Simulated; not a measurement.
# Tl3Sm3Mg3, a composed functional: a self-consistent calculation at fixed positions

Program: an electronic-structure code (development build), plane waves with its own PAW datasets. The cell is strained, with displaced atoms. It was generated, and needn't be a real material.

## Input

Lengths are in Å, energies in eV and positions fractional. Keys for the starting density, mixing and convergence are left out.

```yaml
crystal:
  lattice:
    - [3.635498, 6.375697, 0.196485]
    - [-3.877881, 6.515637, 0.08469]
    - [0.068511, 0.099484, 4.709937]
  atoms:
    - { symbol: Tl, position: [0.342725, 0.328841, 0.49917] }
    - { symbol: Tl, position: [0.66389, 0.682879, 0.500288] }
    - { symbol: Tl, position: [0.992923, 0.995, 0.971537] }
    - { symbol: Sm, position: [0.572645, 0.428778, 0.003744] }
    - { symbol: Sm, position: [0.428509, 0.001606, 0.998392] }
    - { symbol: Sm, position: [0.989733, 0.572019, 0.986673] }
    - { symbol: Mg, position: [0.236439, 0.763311, 0.506604] }
    - { symbol: Mg, position: [0.764841, 0.005258, 0.488938] }
    - { symbol: Mg, position: [0.979213, 0.245338, 0.512527] }
kpoints:
  mp_grid: { grid: [3, 3, 4], shift: [0.5, 0.0, 0.0] }
magnetization:
  spin_polarized: false
scf:
  occupations: { method: fermi_dirac }
  lower_state_search: standard
hamiltonian:
  pseudopotentials: { kind: paw }
  xc: { exchange: r2scan, correlation: pbe }
basis:
  ecutwfc: 500
```

## Result

- Free energy: -64909.0379 eV per cell, -7212.1153 eV per atom (its zero depends on the PAW datasets)
- Energy extrapolated to zero smearing: -64908.7682 eV per cell
- Valence electrons: 117
- k-points at the start of the run: 19
- Spin: not polarised

Electrons near each atom are the smooth valence density's integral over a sphere (radii in Å: Tl 1.40, Sm 1.40, Mg 1.40). The spheres may overlap, only waves up to 11 Å⁻¹ are summed, and the values aren't ionic charges.

| Atom | Electrons |
|---|---|
| Tl 1 | 11.53 |
| Tl 2 | 11.56 |
| Tl 3 | 11.54 |
| Sm 4 | 13.69 |
| Sm 5 | 13.67 |
| Sm 6 | 13.69 |
| Mg 7 | 8.95 |
| Mg 8 | 9.02 |
| Mg 9 | 8.95 |

Long-wave Fourier components of the smooth valence density, as its integral over the cell times exp(-iG·r), in electrons:

| h k l | d, Å | Re | Im |
|---|---|---|---|
| 0 1 0 | 6.596 | 0.39 | 0.32 |
| 1 1 0 | 6.438 | -0.26 | 0.83 |
| 1 0 0 | 6.380 | -1.09 | 2.90 |
| 0 0 1 | 4.705 | 0.68 | 3.01 |
| 1 1 1 | 3.880 | -0.29 | 0.21 |
| 1 0 1 | 3.876 | 1.05 | 3.12 |
| 0 1 -1 | 3.839 | -0.50 | -0.43 |
| 0 1 1 | 3.822 | -1.16 | 0.79 |
| 1 2 0 | 3.789 | 8.00 | -3.36 |
| 1 -1 0 | 3.753 | 5.79 | -3.39 |
| 1 1 -1 | 3.722 | -2.05 | -1.24 |
| 1 0 -1 | 3.703 | -0.69 | -3.20 |
| 2 1 0 | 3.666 | 8.18 | 2.14 |
| 0 2 0 | 3.298 | 12.1 | 1.24 |

This state isn't known to be the ground state.
